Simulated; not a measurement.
# TiMnF3, r2SCAN: a self-consistent calculation at fixed positions

Program: an electronic-structure code (development build), plane waves with its own PAW datasets. The cell is a known structure type with other elements put in, at an estimated volume. It was generated, and needn't be a real material.

## Input

Lengths are in Å, energies in eV and positions fractional. Keys for the starting density, mixing and convergence are left out.

```yaml
crystal:
  lattice:
    - [3.77878196, 0.0, 0.0]
    - [0.0, 3.77878196, 0.0]
    - [0.0, 0.0, 3.77878196]
  atoms:
    - { symbol: Ti, position: [0.5, 0.5, 0.5] }
    - { symbol: Mn, position: [0.0, 0.0, 0.0] }
    - { symbol: F, position: [0.5, 0.5, 0.0] }
    - { symbol: F, position: [0.0, 0.5, 0.5] }
    - { symbol: F, position: [0.5, 0.0, 0.5] }
kpoints:
  mp_grid: { grid: [5, 5, 5], shift: [0.0, 0.0, 0.0] }
magnetization:
  spin_polarized: false
scf:
  occupations: { method: cold, width: 0.0421 }
  lower_state_search: "off"
hamiltonian:
  pseudopotentials: { kind: paw }
  xc: r2scan
basis:
  ecutwfc: 500
```

## Result

- Free energy: -8834.1358 eV per cell, -1766.8272 eV per atom (its zero depends on the PAW datasets)
- Energy extrapolated to zero smearing: -8834.1352 eV per cell
- Valence electrons: 48
- k-points at the start of the run: 10
- Spin: not polarised

Electrons near each atom are the smooth valence density's integral over a sphere (radii in Å: Ti 1.40, Mn 1.40, F 0.96). The spheres may overlap, only waves up to 11 Å⁻¹ are summed, and the values aren't ionic charges.

| Atom | Electrons |
|---|---|
| Ti 1 | 12.48 |
| Mn 2 | 14.00 |
| F 3 | 6.85 |
| F 4 | 6.85 |
| F 5 | 6.85 |

Long-wave Fourier components of the smooth valence density, as its integral over the cell times exp(-iG·r), in electrons:

| h k l | d, Å | Re | Im |
|---|---|---|---|
| 0 0 1 | 3.779 | -2.67 | 0.00 |
| 0 1 0 | 3.779 | -2.67 | 0.00 |
| 1 0 0 | 3.779 | -2.67 | 0.00 |
| 0 1 1 | 2.672 | 11.3 | 0.00 |
| 0 1 -1 | 2.672 | 11.3 | 0.00 |
| 1 0 1 | 2.672 | 11.3 | 0.00 |
| 1 0 -1 | 2.672 | 11.3 | 0.00 |
| 1 1 0 | 2.672 | 11.3 | 0.00 |
| 1 -1 0 | 2.672 | 11.3 | 0.00 |
| 1 1 1 | 2.182 | 16.1 | 0.00 |
| 1 1 -1 | 2.182 | 16.1 | 0.00 |
| 1 -1 1 | 2.182 | 16.1 | 0.00 |
| 1 -1 -1 | 2.182 | 16.1 | 0.00 |
| 0 0 2 | 1.889 | 22.9 | 0.00 |

A later search on this cell and these settings reached a state 58 meV per atom lower, so the state above isn't the ground state.
